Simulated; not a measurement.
# NiRh2Se4, PBE: a self-consistent calculation at fixed positions

Program: an electronic-structure code (development build), plane waves with its own PAW datasets. The cell matches entry 1008058 of the Crystallography Open Database, at 0.973 times its volume per atom.

## Input

Lengths are in Å, energies in eV and positions fractional. Keys for the starting density, mixing and convergence are left out.

```yaml
crystal:
  lattice:
    - [0.0, 3.61567, 0.0]
    - [6.224548, 0.0, 0.0]
    - [-2.902296, 1.807835, -5.368226]
  atoms:
    - { symbol: Ni, position: [0.0, 0.0, 0.0] }
    - { symbol: Rh, position: [0.266, 0.712, 0.468] }
    - { symbol: Rh, position: [0.734, 0.288, 0.532] }
    - { symbol: Se, position: [0.366, 0.981, 0.268] }
    - { symbol: Se, position: [0.634, 0.019, 0.732] }
    - { symbol: Se, position: [0.882, 0.455, 0.236] }
    - { symbol: Se, position: [0.118, 0.545, 0.764] }
kpoints:
  mp_grid: { grid: [5, 4, 4], shift: [0.5, 0.5, 0.5] }
magnetization:
  spin_polarized: false
scf:
  occupations: { method: fermi_dirac, width: 0.024 }
  lower_state_search: "off"
hamiltonian:
  pseudopotentials: { kind: paw }
  xc: pbe
basis:
  ecutwfc: 420
```

## Result

- Free energy: -40523.9557 eV per cell, -5789.1365 eV per atom (its zero depends on the PAW datasets)
- Energy extrapolated to zero smearing: -40523.9516 eV per cell
- Valence electrons: 116
- k-points at the start of the run: 40
- Spin: not polarised

Electrons near each atom are the smooth valence density's integral over a sphere (radii in Å: Ni 1.38, Rh 1.40, Se 1.40). The spheres may overlap, only waves up to 11 Å⁻¹ are summed, and the values aren't ionic charges.

| Atom | Electrons |
|---|---|
| Ni 1 | 17.74 |
| Rh 2 | 16.57 |
| Rh 3 | 16.57 |
| Se 4 | 15.15 |
| Se 5 | 15.15 |
| Se 6 | 15.25 |
| Se 7 | 15.25 |

Long-wave Fourier components of the smooth valence density, as its integral over the cell times exp(-iG·r), in electrons:

| h k l | d, Å | Re | Im |
|---|---|---|---|
| 0 1 0 | 5.476 | 10.3 | 0.00 |
| 0 0 1 | 5.368 | -12.8 | 0.00 |
| 0 1 -1 | 5.293 | 16.3 | 0.00 |
| 1 0 0 | 3.427 | 13.7 | 0.00 |
| 1 0 1 | 3.427 | 13.7 | 0.00 |
| 0 1 1 | 3.156 | 15.5 | 0.00 |
| 1 1 0 | 3.126 | 11.5 | 0.00 |
| 1 -1 1 | 3.126 | 11.5 | 0.00 |
| 0 2 -1 | 3.110 | 17.2 | 0.00 |
| 0 1 -2 | 3.051 | 18.4 | 0.00 |
| 0 2 0 | 2.738 | 32.5 | 0.00 |
| 1 1 1 | 2.725 | -39.0 | 0.00 |
| 1 -1 0 | 2.725 | -39.0 | 0.00 |
| 0 0 2 | 2.684 | -8.63 | 0.00 |

This state isn't known to be the ground state.
